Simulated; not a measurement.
# K2Pd10As4Ta2, a composed functional: a self-consistent calculation at fixed positions

Program: an electronic-structure code (development build), plane waves with its own PAW datasets. The cell is a stack of two films. It was generated, and needn't be a real material.

## Input

Lengths are in Å, energies in eV and positions fractional. Keys for the starting density, mixing and convergence are left out.

```yaml
crystal:
  lattice:
    - [3.959215, -0.001808, -0.001295]
    - [0.001808, -3.944132, -0.004761]
    - [-0.007435, 0.027338, 22.663604]
  atoms:
    - { symbol: K, position: [0.142664, 0.188113, 0.122157] }
    - { symbol: K, position: [0.694785, 0.658753, 0.424622] }
    - { symbol: Pd, position: [0.6451, 0.160191, 0.269796] }
    - { symbol: Pd, position: [0.140049, 0.703105, 0.576457] }
    - { symbol: Pd, position: [0.135399, 0.682426, 0.269793] }
    - { symbol: Pd, position: [0.664366, 0.150694, 0.577261] }
    - { symbol: As, position: [0.646813, 0.668268, 0.210862] }
    - { symbol: As, position: [0.153313, 0.139108, 0.507478] }
    - { symbol: As, position: [0.633585, 0.678324, 0.034832] }
    - { symbol: As, position: [0.098433, 0.158901, 0.340816] }
    - { symbol: Pd, position: [0.508974, 0.644409, 0.669949] }
    - { symbol: Pd, position: [0.012254, 0.123448, 0.846605] }
    - { symbol: Pd, position: [0.021534, 0.129111, 0.678919] }
    - { symbol: Pd, position: [0.513151, 0.694455, 0.839158] }
    - { symbol: Ta, position: [0.013212, 0.62555, 0.762071] }
    - { symbol: Ta, position: [0.533385, 0.161873, 0.931465] }
    - { symbol: Pd, position: [0.504169, 0.098452, 0.761071] }
    - { symbol: Pd, position: [0.028411, 0.704577, 0.931294] }
kpoints:
  mp_grid: { grid: [5, 5, 1], shift: [0.5, 0.0, 0.5] }
magnetization:
  spin_polarized: false
scf:
  occupations: { method: fermi_dirac }
  lower_state_search: "off"
hamiltonian:
  pseudopotentials: { kind: paw }
  xc: { exchange: rpbe, correlation: lda }
basis:
  ecutwfc: 420
```

## Result

- Free energy: -113105.9213 eV per cell, -6283.6623 eV per atom (its zero depends on the PAW datasets)
- Energy extrapolated to zero smearing: -113105.7408 eV per cell
- Valence electrons: 284
- k-points at the start of the run: 13
- Spin: not polarised

Electrons near each atom are the smooth valence density's integral over a sphere (radii in Å: K 1.40, Pd 1.40, As 1.40, Ta 1.40). The spheres may overlap, only waves up to 11 Å⁻¹ are summed, and the values aren't ionic charges.

| Atom | Electrons |
|---|---|
| K 1 | 7.86 |
| K 2 | 7.89 |
| Pd 3 | 17.61 |
| Pd 4 | 17.45 |
| Pd 5 | 17.59 |
| Pd 6 | 17.37 |
| As 7 | 14.47 |
| As 8 | 14.20 |
| As 9 | 13.85 |
| As 10 | 14.18 |
| Pd 11 | 17.37 |
| Pd 12 | 17.65 |
| Pd 13 | 17.44 |
| Pd 14 | 17.72 |
| Ta 15 | 11.17 |
| Ta 16 | 10.96 |
| Pd 17 | 17.69 |
| Pd 18 | 17.45 |

Long-wave Fourier components of the smooth valence density, as its integral over the cell times exp(-iG·r), in electrons:

| h k l | d, Å | Re | Im |
|---|---|---|---|
| 0 0 1 | 22.664 | -8.88 | 46.4 |
| 0 0 2 | 11.332 | -43.8 | 7.66 |
| 0 0 3 | 7.554 | 5.18 | 52.9 |
| 0 0 4 | 5.666 | 16.4 | -24.4 |
| 0 0 5 | 4.533 | -12.3 | -12.2 |
| 1 0 0 | 3.959 | 5.31 | 2.43 |
| 0 1 0 | 3.944 | 19.9 | 12.7 |
| 1 0 -1 | 3.901 | -18.6 | 18.1 |
| 1 0 1 | 3.900 | -5.84 | 9.95 |
| 0 1 -1 | 3.887 | -11.1 | 9.66 |
| 0 1 1 | 3.884 | -13.8 | 34.8 |
| 0 0 6 | 3.777 | -16.1 | -6.35 |
| 1 0 -2 | 3.738 | 5.36 | -16.0 |
| 1 0 2 | 3.737 | 14.6 | 9.60 |

This state isn't known to be the ground state.
